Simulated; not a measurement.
# Ag10Eu2, PBE: a self-consistent calculation at fixed positions

Program: an electronic-structure code (development build), plane waves with its own PAW datasets. The cell matches entry 2105375 of the Crystallography Open Database, at 1.038 times its volume per atom.

## Input

Lengths are in Å, energies in eV and positions fractional. Keys for the starting density, mixing and convergence are left out.

```yaml
crystal:
  lattice:
    - [5.68941373, 0.0, 0.0]
    - [-5.68941373, 9.85435491, 0.0]
    - [0.0, 0.0, 4.70117407]
  atoms:
    - { symbol: Ag, position: [0.3333, 0.33335, 0.0] }
    - { symbol: Ag, position: [0.3333, 0.83335, 0.0] }
    - { symbol: Ag, position: [0.6666, 0.16665, 0.0] }
    - { symbol: Ag, position: [0.6666, 0.66665, 0.0] }
    - { symbol: Ag, position: [0.5, 0.0, 0.5] }
    - { symbol: Ag, position: [0.5, 0.5, 0.5] }
    - { symbol: Ag, position: [0.5, 0.25, 0.5] }
    - { symbol: Ag, position: [0.5, 0.75, 0.5] }
    - { symbol: Ag, position: [0.0, 0.25, 0.5] }
    - { symbol: Ag, position: [0.0, 0.75, 0.5] }
    - { symbol: Eu, position: [0.0, 0.0, 0.0] }
    - { symbol: Eu, position: [0.0, 0.5, 0.0] }
kpoints:
  mp_grid: { grid: [4, 2, 4], shift: [0.0, 0.5, 0.5] }
magnetization:
  spin_polarized: true
scf:
  occupations: { method: fermi_dirac, width: 0.0113 }
hamiltonian:
  pseudopotentials: { kind: paw }
  xc: pbe
basis:
  ecutwfc: 420
```

## Result

- Free energy: -93440.6155 eV per cell, -7786.7180 eV per atom (its zero depends on the PAW datasets)
- Energy extrapolated to zero smearing: -93440.6127 eV per cell
- Valence electrons: 224
- k-points at the start of the run: 8
- Spin: collinear

Electrons near each atom are the smooth valence density's integral over a sphere (radii in Å: Ag 1.40, Eu 1.40). The spheres may overlap, only waves up to 11 Å⁻¹ are summed, and the values aren't ionic charges. The spin moments are the program's own, from other spheres that don't overlap.

| Atom | Electrons | Spin moment, μB |
|---|---|---|
| Ag 1 | 18.07 | 0.02 |
| Ag 2 | 18.07 | 0.02 |
| Ag 3 | 18.07 | 0.02 |
| Ag 4 | 18.07 | 0.02 |
| Ag 5 | 18.08 | 0.02 |
| Ag 6 | 18.08 | 0.02 |
| Ag 7 | 18.08 | 0.02 |
| Ag 8 | 18.08 | 0.02 |
| Ag 9 | 18.08 | 0.02 |
| Ag 10 | 18.08 | 0.02 |
| Eu 11 | 14.72 | 6.87 |
| Eu 12 | 14.72 | 6.87 |

Long-wave Fourier components of the smooth valence density, as its integral over the cell times exp(-iG·r), in electrons:

| h k l | d, Å | Re | Im |
|---|---|---|---|
| 0 2 0 | 4.927 | -38.1 | 0.00 |
| 1 0 0 | 4.927 | -38.2 | -0.01 |
| 1 -2 0 | 4.927 | -38.2 | -0.01 |
| 0 0 1 | 4.701 | -5.83 | 0.00 |
| 0 2 1 | 3.401 | 21.5 | 0.00 |
| 0 2 -1 | 3.401 | 21.5 | 0.00 |
| 1 0 1 | 3.401 | 21.5 | -0.01 |
| 1 0 -1 | 3.401 | 21.5 | -0.01 |
| 1 -2 1 | 3.401 | 21.5 | -0.01 |
| 1 -2 -1 | 3.401 | 21.5 | -0.01 |
| 1 2 0 | 2.845 | 42.7 | 0.02 |
| 1 -4 0 | 2.845 | 42.7 | 0.02 |
| 2 -2 0 | 2.845 | 42.7 | 0.03 |
| 0 4 0 | 2.464 | 58.6 | 0.00 |

This state isn't known to be the ground state.
